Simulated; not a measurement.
# Pr3InN, r2SCAN: a self-consistent calculation at fixed positions

Program: an electronic-structure code (development build), plane waves with its own PAW datasets. The cell matches entry 1533890 of the Crystallography Open Database, at 0.973 times its volume per atom.

## Input

Lengths are in Å, energies in eV and positions fractional. Keys for the starting density, mixing and convergence are left out.

```yaml
crystal:
  lattice:
    - [4.96326928, 0.0, 0.0]
    - [0.0, 4.96326928, 0.0]
    - [0.0, 0.0, 4.96326928]
  atoms:
    - { symbol: Pr, position: [0.5, 0.5, 0.0], spin: 2.0 }
    - { symbol: Pr, position: [0.0, 0.5, 0.5], spin: 2.0 }
    - { symbol: Pr, position: [0.5, 0.0, 0.5], spin: 2.0 }
    - { symbol: In, position: [0.0, 0.0, 0.0] }
    - { symbol: "N", position: [0.5, 0.5, 0.5] }
kpoints:
  mp_grid: { grid: [4, 4, 4], shift: [0.5, 0.5, 0.5] }
magnetization:
  spin_polarized: true
scf:
  occupations: { method: fermi_dirac }
hamiltonian:
  pseudopotentials: { kind: paw }
  xc: r2scan
basis:
  ecutwfc: 500
```

## Result

- Free energy: -26847.9882 eV per cell, -5369.5976 eV per atom (its zero depends on the PAW datasets)
- Energy extrapolated to zero smearing: -26847.9138 eV per cell
- Valence electrons: 57
- k-points at the start of the run: 32 (the crystal's symmetry wasn't imposed)
- Spin: collinear
- Total spin moment of the cell: about 7.0 μB

Electrons near each atom are the smooth valence density's integral over a sphere (radii in Å: Pr 1.40, In 1.40, N 1.02). The spheres may overlap, only waves up to 11 Å⁻¹ are summed, and the values aren't ionic charges. The spin moments are the program's own, from other spheres that don't overlap.

| Atom | Electrons | Spin moment, μB |
|---|---|---|
| Pr 1 | 10.51 | 2.07 |
| Pr 2 | 10.51 | 2.07 |
| Pr 3 | 10.51 | 2.07 |
| In 4 | 11.56 | -0.10 |
| N 5 | 4.90 | -0.14 |

Long-wave Fourier components of the smooth valence density, as its integral over the cell times exp(-iG·r), in electrons:

| h k l | d, Å | Re | Im |
|---|---|---|---|
| 0 0 1 | 4.963 | -3.11 | 0.00 |
| 0 1 0 | 4.963 | -3.11 | 0.00 |
| 1 0 0 | 4.963 | -3.11 | 0.00 |
| 0 1 1 | 3.510 | 5.73 | 0.00 |
| 0 1 -1 | 3.510 | 5.73 | 0.00 |
| 1 0 1 | 3.510 | 5.73 | 0.00 |
| 1 0 -1 | 3.510 | 5.73 | 0.00 |
| 1 1 0 | 3.510 | 5.73 | 0.00 |
| 1 -1 0 | 3.510 | 5.73 | 0.00 |
| 1 1 1 | 2.865 | 19.6 | 0.00 |
| 1 1 -1 | 2.865 | 19.6 | 0.00 |
| 1 -1 1 | 2.865 | 19.6 | 0.00 |
| 1 -1 -1 | 2.865 | 19.6 | 0.00 |
| 0 0 2 | 2.482 | 21.5 | 0.00 |

This state isn't known to be the ground state. An open f shell has many self-consistent states, and a run often ends in a higher one.
